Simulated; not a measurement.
# Bi2YIO4, PBE: a self-consistent calculation at fixed positions

Program: an electronic-structure code (development build), plane waves with its own PAW datasets. The cell is strained, with displaced atoms. It was generated, and needn't be a real material.

## Input

Lengths are in Å, energies in eV and positions fractional. Keys for the starting density, mixing and convergence are left out.

```yaml
crystal:
  lattice:
    - [3.846035, 0.003229, -0.001026]
    - [0.003229, 3.836005, 0.005487]
    - [-0.002514, 0.013448, 9.420772]
  atoms:
    - { symbol: Bi, position: [0.504928, 0.476285, 0.741475] }
    - { symbol: Bi, position: [0.480551, 0.490906, 0.252347] }
    - { symbol: "Y", position: [0.002373, 0.005173, 0.007646] }
    - { symbol: I, position: [0.981238, 0.033588, 0.495341] }
    - { symbol: O, position: [0.498362, 0.98538, 0.850281] }
    - { symbol: O, position: [0.025774, 0.521143, 0.855899] }
    - { symbol: O, position: [0.547182, 0.004081, 0.145116] }
    - { symbol: O, position: [0.026057, 0.518429, 0.140937] }
kpoints:
  mp_grid: { grid: [5, 5, 2], shift: [0.0, 0.0, 0.5] }
magnetization:
  spin_polarized: false
scf:
  occupations: { method: fermi_dirac }
  lower_state_search: "off"
hamiltonian:
  pseudopotentials: { kind: paw }
  xc: pbe
basis:
  ecutwfc: 420
```

## Result

- Free energy: -38428.9322 eV per cell, -4803.6165 eV per atom (its zero depends on the PAW datasets)
- Energy extrapolated to zero smearing: -38428.9321 eV per cell
- Valence electrons: 82
- k-points at the start of the run: 25
- Spin: not polarised

Electrons near each atom are the smooth valence density's integral over a sphere (radii in Å: Bi 1.40, Y 1.40, I 1.40, O 0.95). The spheres may overlap, only waves up to 11 Å⁻¹ are summed, and the values aren't ionic charges.

| Atom | Electrons |
|---|---|
| Bi 1 | 12.85 |
| Bi 2 | 12.91 |
| Y 3 | 9.03 |
| I 4 | 15.15 |
| O 5 | 5.73 |
| O 6 | 5.72 |
| O 7 | 5.77 |
| O 8 | 5.79 |

Long-wave Fourier components of the smooth valence density, as the integral over the cell of the density times exp(-iG·r), in electrons:

| h k l | d, Å | Re | Im |
|---|---|---|---|
| 0 0 1 | 9.421 | 7.35 | -0.75 |
| 0 0 2 | 4.710 | -6.22 | -0.88 |
| 1 0 0 | 3.846 | -0.43 | 0.26 |
| 0 1 0 | 3.836 | -0.62 | -3.14 |
| 1 0 -1 | 3.561 | -4.00 | -0.75 |
| 1 0 1 | 3.560 | -4.30 | -2.52 |
| 0 1 1 | 3.556 | -4.27 | 2.75 |
| 0 1 -1 | 3.549 | -4.69 | 3.78 |
| 0 0 3 | 3.140 | -20.3 | -2.25 |
| 1 0 -2 | 2.980 | 29.9 | 1.20 |
| 0 1 2 | 2.979 | 29.4 | -0.40 |
| 1 0 2 | 2.978 | 32.5 | 2.29 |
| 0 1 -2 | 2.970 | 30.5 | -1.70 |
| 1 1 0 | 2.718 | 11.4 | 4.31 |

This state isn't known to be the ground state.
